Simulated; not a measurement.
# AuDy2Si4Al6, r2SCAN: a self-consistent calculation at fixed positions

Program: an electronic-structure code (development build), plane waves with its own PAW datasets. The cell is strained, with displaced atoms. It was generated, and needn't be a real material.

## Input

Lengths are in Å, energies in eV and positions fractional. Keys for the starting density, mixing and convergence are left out.

```yaml
crystal:
  lattice:
    - [4.206898, 0.031507, -0.014778]
    - [-2.076163, 3.479335, -0.003333]
    - [-2.153474, 1.099747, 16.450717]
  atoms:
    - { symbol: Au, position: [0.015823, 0.040667, 0.002799] }
    - { symbol: Dy, position: [0.454803, 0.618696, 0.301013] }
    - { symbol: Dy, position: [0.567814, 0.405988, 0.704443] }
    - { symbol: Si, position: [0.089286, 0.816612, 0.414269] }
    - { symbol: Si, position: [0.904911, 0.189452, 0.588401] }
    - { symbol: Si, position: [0.700309, 0.231122, 0.188625] }
    - { symbol: Si, position: [0.225961, 0.659399, 0.802079] }
    - { symbol: Al, position: [0.722101, 0.346294, 0.041229] }
    - { symbol: Al, position: [0.278895, 0.65268, 0.971607] }
    - { symbol: Al, position: [0.080533, 0.993282, 0.133995] }
    - { symbol: Al, position: [0.957492, 0.074593, 0.845329] }
    - { symbol: Al, position: [0.833876, 0.156488, 0.429689] }
    - { symbol: Al, position: [0.176167, 0.819612, 0.561004] }
kpoints:
  mp_grid: { grid: [5, 5, 2], shift: [0.0, 0.0, 0.0] }
magnetization:
  spin_polarized: false
scf:
  occupations: { method: fermi_dirac, width: 0.0693 }
  lower_state_search: standard
hamiltonian:
  pseudopotentials: { kind: paw }
  xc: r2scan
basis:
  ecutwfc: 500
```

## Result

- Free energy: -40189.6660 eV per cell, -3091.5128 eV per atom (its zero depends on the PAW datasets)
- Energy extrapolated to zero smearing: -40189.4566 eV per cell
- Valence electrons: 93
- k-points at the start of the run: 26
- Spin: not polarised

Electrons near each atom are the smooth valence density's integral over a sphere (radii in Å: Au 1.40, Dy 1.40, Si 1.40, Al 1.40). The spheres may overlap, only waves up to 11 Å⁻¹ are summed, and the values aren't ionic charges.

| Atom | Electrons |
|---|---|
| Au 1 | 18.77 |
| Dy 2 | 17.88 |
| Dy 3 | 17.89 |
| Si 4 | 3.75 |
| Si 5 | 3.62 |
| Si 6 | 3.59 |
| Si 7 | 3.65 |
| Al 8 | 2.79 |
| Al 9 | 2.80 |
| Al 10 | 2.68 |
| Al 11 | 2.34 |
| Al 12 | 2.43 |
| Al 13 | 2.40 |

Long-wave Fourier components of the smooth valence density, as its integral over the cell times exp(-iG·r), in electrons:

| h k l | d, Å | Re | Im |
|---|---|---|---|
| 0 0 1 | 16.446 | 6.89 | -0.14 |
| 0 0 2 | 8.223 | -8.23 | -0.26 |
| 0 0 3 | 5.482 | 36.8 | -3.81 |
| 0 0 4 | 4.112 | 22.5 | -2.46 |
| 1 0 0 | 3.616 | -8.11 | 0.35 |
| 1 0 -1 | 3.595 | 25.2 | -3.00 |
| 1 -1 -1 | 3.571 | -11.1 | 1.79 |
| 1 -1 0 | 3.542 | 23.1 | 2.75 |
| 0 1 0 | 3.487 | -7.00 | -2.28 |
| 1 0 1 | 3.473 | 11.7 | -0.63 |
| 0 1 1 | 3.457 | 31.6 | -7.36 |
| 1 -1 -2 | 3.441 | 14.9 | 1.66 |
| 1 0 -2 | 3.416 | 27.4 | -2.03 |
| 0 1 -1 | 3.368 | 2.50 | -1.81 |

This state isn't known to be the ground state.
